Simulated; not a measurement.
# Sc2Ag3Sn3, r2SCAN: a self-consistent calculation at fixed positions

Program: an electronic-structure code (development build), plane waves with its own PAW datasets. The cell is a crystal's, with a point defect. It was generated, and needn't be a real material.

## Input

Lengths are in Å, energies in eV and positions fractional. Keys for the starting density, mixing and convergence are left out.

```yaml
crystal:
  lattice:
    - [3.637177, 6.281149, 0.005274]
    - [-3.62849, 6.276133, -0.009835]
    - [0.009258, -0.001613, 4.49337]
  atoms:
    - { symbol: Sc, position: [0.611526, 0.433246, 0.507484] }
    - { symbol: Sc, position: [0.471484, 0.984747, 0.493601] }
    - { symbol: Ag, position: [0.278249, 0.711901, 0.977985] }
    - { symbol: Ag, position: [0.778504, 0.960678, 0.961444] }
    - { symbol: Ag, position: [0.00919, 0.240404, 0.01012] }
    - { symbol: Sn, position: [0.679302, 0.68248, 0.987664] }
    - { symbol: Sn, position: [0.261934, 0.388662, 0.005525] }
    - { symbol: Sn, position: [0.991967, 0.9488, 0.451374] }
kpoints:
  mp_grid: { grid: [3, 3, 4], shift: [0.5, 0.5, 0.0] }
magnetization:
  spin_polarized: false
scf:
  occupations: { method: fermi_dirac }
  lower_state_search: "off"
hamiltonian:
  pseudopotentials: { kind: paw }
  xc: r2scan
basis:
  ecutwfc: 500
```

## Result

- Free energy: -45208.8177 eV per cell, -5651.1022 eV per atom (its zero depends on the PAW datasets)
- Energy extrapolated to zero smearing: -45208.7348 eV per cell
- Valence electrons: 121
- k-points at the start of the run: 19
- Spin: not polarised

Electrons near each atom are the smooth valence density's integral over a sphere (radii in Å: Sc 1.40, Ag 1.40, Sn 1.40). The spheres may overlap, only waves up to 11 Å⁻¹ are summed, and the values aren't ionic charges.

| Atom | Electrons |
|---|---|
| Sc 1 | 9.23 |
| Sc 2 | 9.27 |
| Ag 3 | 18.22 |
| Ag 4 | 18.25 |
| Ag 5 | 18.08 |
| Sn 6 | 12.46 |
| Sn 7 | 12.32 |
| Sn 8 | 12.24 |

Long-wave Fourier components of the smooth valence density, as its integral over the cell times exp(-iG·r), in electrons:

| h k l | d, Å | Re | Im |
|---|---|---|---|
| 1 0 0 | 6.293 | 6.79 | 2.86 |
| 0 1 0 | 6.285 | 11.6 | 7.94 |
| 1 1 0 | 6.279 | 12.3 | 0.84 |
| 0 0 1 | 4.493 | 41.1 | 2.23 |
| 1 0 1 | 3.662 | 10.3 | -9.60 |
| 0 1 -1 | 3.662 | -5.84 | 5.36 |
| 1 1 -1 | 3.655 | -4.24 | 2.14 |
| 1 1 1 | 3.653 | -9.38 | 0.93 |
| 1 0 -1 | 3.651 | 15.5 | -2.03 |
| 0 1 1 | 3.648 | -12.8 | 4.19 |
| 1 -1 0 | 3.633 | 15.7 | 30.4 |
| 2 1 0 | 3.629 | 11.8 | -11.3 |
| 1 2 0 | 3.625 | -11.1 | 23.8 |
| 2 0 0 | 3.146 | -9.65 | -1.06 |

This state isn't known to be the ground state.
